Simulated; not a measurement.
# Cr2Sm2O6, PBE: a self-consistent calculation at fixed positions

Program: an electronic-structure code (development build), plane waves with its own PAW datasets. The cell is strained, with displaced atoms. It was generated, and needn't be a real material.

## Input

Lengths are in Å, energies in eV and positions fractional. Keys for the starting density, mixing and convergence are left out.

```yaml
crystal:
  lattice:
    - [3.859143, -0.020973, -3.822047]
    - [-0.010089, 3.843364, 0.010884]
    - [3.849999, 0.000795, 3.812902]
  atoms:
    - { symbol: Cr, position: [0.003965, 0.499587, 0.499793] }
    - { symbol: Cr, position: [0.49902, 0.504416, 0.004725] }
    - { symbol: Sm, position: [0.002254, 0.990908, 0.996867] }
    - { symbol: Sm, position: [0.501049, 0.003711, 0.495593] }
    - { symbol: O, position: [0.248416, 0.498976, 0.253365] }
    - { symbol: O, position: [0.746918, 0.499774, 0.749617] }
    - { symbol: O, position: [0.247319, 0.502411, 0.752339] }
    - { symbol: O, position: [0.749385, 0.49811, 0.246239] }
    - { symbol: O, position: [0.997979, 0.00532, 0.49737] }
    - { symbol: O, position: [0.502819, 0.001962, 0.000415] }
kpoints:
  mp_grid: { grid: [4, 5, 4], shift: [0.5, 0.5, 0.0] }
magnetization:
  spin_polarized: false
scf:
  occupations: { method: fermi_dirac }
  lower_state_search: "off"
hamiltonian:
  pseudopotentials: { kind: paw }
  xc: pbe
basis:
  ecutwfc: 420
```

## Result

- Free energy: -26649.8279 eV per cell, -2664.9828 eV per atom (its zero depends on the PAW datasets)
- Energy extrapolated to zero smearing: -26649.0300 eV per cell
- Valence electrons: 96
- k-points at the start of the run: 40
- Spin: not polarised

Electrons near each atom are the smooth valence density's integral over a sphere (radii in Å: Cr 1.40, Sm 1.40, O 0.95). The spheres may overlap, only waves up to 11 Å⁻¹ are summed, and the values aren't ionic charges.

| Atom | Electrons |
|---|---|
| Cr 1 | 14.74 |
| Cr 2 | 14.75 |
| Sm 3 | 13.59 |
| Sm 4 | 13.59 |
| O 5 | 5.73 |
| O 6 | 5.71 |
| O 7 | 5.71 |
| O 8 | 5.71 |
| O 9 | 5.71 |
| O 10 | 5.71 |

Long-wave Fourier components of the smooth valence density, as its integral over the cell times exp(-iG·r), in electrons:

| h k l | d, Å | Re | Im |
|---|---|---|---|
| 1 0 0 | 5.431 | 0.02 | -0.29 |
| 0 0 1 | 5.418 | 0.08 | -0.57 |
| 1 0 1 | 3.854 | -10.2 | 0.84 |
| 0 1 0 | 3.843 | -10.2 | 0.38 |
| 1 0 -1 | 3.817 | -10.2 | -0.55 |
| 1 -1 0 | 3.149 | -0.15 | 0.02 |
| 0 1 1 | 3.135 | -0.23 | 1.24 |
| 0 1 -1 | 3.134 | 0.09 | 1.00 |
| 1 1 0 | 3.126 | 0.08 | 0.70 |
| 1 -1 1 | 2.729 | 24.7 | -0.61 |
| 1 -1 -1 | 2.716 | 24.6 | -0.72 |
| 2 0 0 | 2.716 | 24.6 | -1.12 |
| 1 1 1 | 2.715 | 24.6 | -0.03 |
| 0 0 2 | 2.709 | 24.5 | 0.45 |

This state isn't known to be the ground state.
